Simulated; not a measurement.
# Co2Ti2Sb2Mo, LDA: a self-consistent calculation at fixed positions

Program: an electronic-structure code (development build), plane waves with its own PAW datasets. The cell is a crystal's, with a point defect. It was generated, and needn't be a real material.

## Input

Lengths are in Å, energies in eV and positions fractional. Keys for the starting density, mixing and convergence are left out.

```yaml
crystal:
  lattice:
    - [-2.987503, 0.014002, 2.993616]
    - [2.978366, 0.008411, 2.984478]
    - [-0.005591, 5.975125, 0.022413]
  atoms:
    - { symbol: Co, position: [0.00386, 0.973269, 0.000426], spin: 3, spin_axis: [-0.79102, 0.01285, -0.61165] }
    - { symbol: Co, position: [0.513246, 0.524073, 0.482339], spin: 3, spin_axis: [0.95384, -0.28769, 0.08616] }
    - { symbol: Ti, position: [0.011048, 0.499508, 0.241629], spin: 1, spin_axis: [0.73781, 0.61599, -0.27604] }
    - { symbol: Ti, position: [0.493793, 0.998126, 0.753903], spin: 1, spin_axis: [-0.63982, -0.74528, -0.18759] }
    - { symbol: Sb, position: [0.005584, 0.501253, 0.7382] }
    - { symbol: Sb, position: [0.51208, 0.028805, 0.259133] }
    - { symbol: Mo, position: [0.939735, 0.003215, 0.5051], spin: 2, spin_axis: [0.00842, 0.81414, -0.58061] }
kpoints:
  mp_grid: { grid: [4, 4, 3], shift: [0.5, 0.0, 0.0] }
magnetization:
  noncollinear: true
  spin_orbit: false
scf:
  occupations: { method: fermi_dirac, width: 0.0757 }
hamiltonian:
  pseudopotentials: { kind: paw }
  xc: lda
basis:
  ecutwfc: 420
```

## Result

- Free energy: -32541.5286 eV per cell, -4648.7898 eV per atom (its zero depends on the PAW datasets)
- Energy extrapolated to zero smearing: -32541.4970 eV per cell
- Valence electrons: 102
- k-points at the start of the run: 48
- Spin: spinor wavefunctions, with every site's spin moment under 0.01 μB

Electrons near each atom are the smooth valence density's integral over a sphere (radii in Å: Co 1.39, Ti 1.40, Sb 1.40, Mo 1.40). The spheres may overlap, only waves up to 11 Å⁻¹ are summed, and the values aren't ionic charges.

| Atom | Electrons |
|---|---|
| Co 1 | 17.09 |
| Co 2 | 17.26 |
| Ti 3 | 11.23 |
| Ti 4 | 11.27 |
| Sb 5 | 13.63 |
| Sb 6 | 13.73 |
| Mo 7 | 13.51 |

Long-wave Fourier components of the smooth valence density, as its integral over the cell times exp(-iG·r), in electrons:

| h k l | d, Å | Re | Im |
|---|---|---|---|
| 0 0 1 | 5.975 | -12.7 | -1.41 |
| 1 0 0 | 4.229 | 9.64 | 4.19 |
| 0 1 0 | 4.216 | 10.1 | 2.60 |
| 1 0 1 | 3.463 | 19.6 | 0.36 |
| 0 1 1 | 3.451 | 15.9 | -1.06 |
| 1 0 -1 | 3.441 | 17.8 | -10.1 |
| 0 1 -1 | 3.438 | 19.3 | 2.12 |
| 1 1 0 | 2.989 | 0.14 | 4.38 |
| 0 0 2 | 2.987 | 0.68 | 1.51 |
| 1 -1 0 | 2.983 | 0.01 | 1.17 |
| 1 1 1 | 2.681 | -3.52 | 0.50 |
| 1 -1 1 | 2.671 | -6.27 | -6.95 |
| 1 -1 -1 | 2.667 | -5.40 | -4.52 |
| 1 1 -1 | 2.665 | -7.62 | 3.25 |

This state isn't known to be the ground state.
